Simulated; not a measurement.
# O3Ta3Ge3, HSE06: a self-consistent calculation at fixed positions

Program: an electronic-structure code (development build), plane waves with its own PAW datasets. The cell is a known structure type with other elements put in, then strained and with its atoms displaced. It was generated, and needn't be a real material.

## Input

Lengths are in Å, energies in eV and positions fractional. Keys for the starting density, mixing and convergence are left out.

```yaml
crystal:
  lattice:
    - [8.266844, 0.135759, -0.042084]
    - [-4.015852, 6.976832, 0.241423]
    - [-0.023258, 0.14064, 4.720763]
  atoms:
    - { symbol: O, position: [0.000768, 0.007117, 0.510888] }
    - { symbol: Ta, position: [0.00439, 0.997407, 0.96571] }
    - { symbol: O, position: [0.331346, 0.678913, 0.490426] }
    - { symbol: O, position: [0.647823, 0.339991, 0.505826] }
    - { symbol: Ta, position: [0.346429, 0.669584, 0.006402] }
    - { symbol: Ta, position: [0.667976, 0.345251, 0.024048] }
    - { symbol: Ge, position: [0.496018, 0.995653, 0.998438] }
    - { symbol: Ge, position: [0.48909, 0.488247, 0.997111] }
    - { symbol: Ge, position: [0.020189, 0.51157, 0.023921] }
kpoints:
  mp_grid: { grid: [2, 2, 2], shift: [0, 0, 0] }
magnetization:
  spin_polarized: false
scf:
  occupations: { method: fermi_dirac }
hamiltonian:
  pseudopotentials: { kind: paw }
  xc: hse06
basis:
  ecutwfc: 420
```

## Result

The hybrid ran on the mesh above. Its free energy and density were then corrected to a 3×3×4 mesh, by adding the change that a PBE run showed between the two meshes.

- Free energy: -44370.6285 eV per cell, -4930.0698 eV per atom (its zero depends on the PAW datasets)
- Valence electrons: 99
- k-points at the start of the run: 8
- Spin: not polarised

Electrons near each atom are the smooth valence density's integral over a sphere (radii in Å: O 0.95, Ta 1.40, Ge 1.40). The spheres may overlap, only waves up to 11 Å⁻¹ are summed, and the values aren't ionic charges.

| Atom | Electrons |
|---|---|
| O 1 | 5.48 |
| Ta 2 | 10.45 |
| O 3 | 5.42 |
| O 4 | 5.44 |
| Ta 5 | 11.32 |
| Ta 6 | 11.11 |
| Ge 7 | 13.02 |
| Ge 8 | 13.31 |
| Ge 9 | 12.92 |

Long-wave Fourier components of the smooth valence density, as its integral over the cell times exp(-iG·r), in electrons:

| h k l | d, Å | Re | Im |
|---|---|---|---|
| 1 0 0 | 7.231 | -14.4 | -3.09 |
| 0 1 0 | 7.032 | -13.3 | 1.18 |
| 1 -1 0 | 7.022 | -11.2 | -0.26 |
| 0 0 1 | 4.714 | 46.6 | -0.90 |
| 1 1 0 | 4.138 | 30.3 | 1.39 |
| 2 -1 0 | 4.131 | 29.9 | 2.41 |
| 0 1 1 | 4.031 | -12.2 | 5.66 |
| 1 -2 0 | 4.020 | 29.2 | 4.07 |
| 1 -1 -1 | 3.989 | -10.5 | -4.09 |
| 1 0 1 | 3.988 | -11.6 | -0.83 |
| 1 0 -1 | 3.911 | -12.0 | -3.11 |
| 1 -1 1 | 3.843 | -10.9 | 5.42 |
| 0 1 -1 | 3.809 | -11.5 | -3.72 |
| 2 0 0 | 3.616 | 32.9 | -1.01 |

This state isn't known to be the ground state.
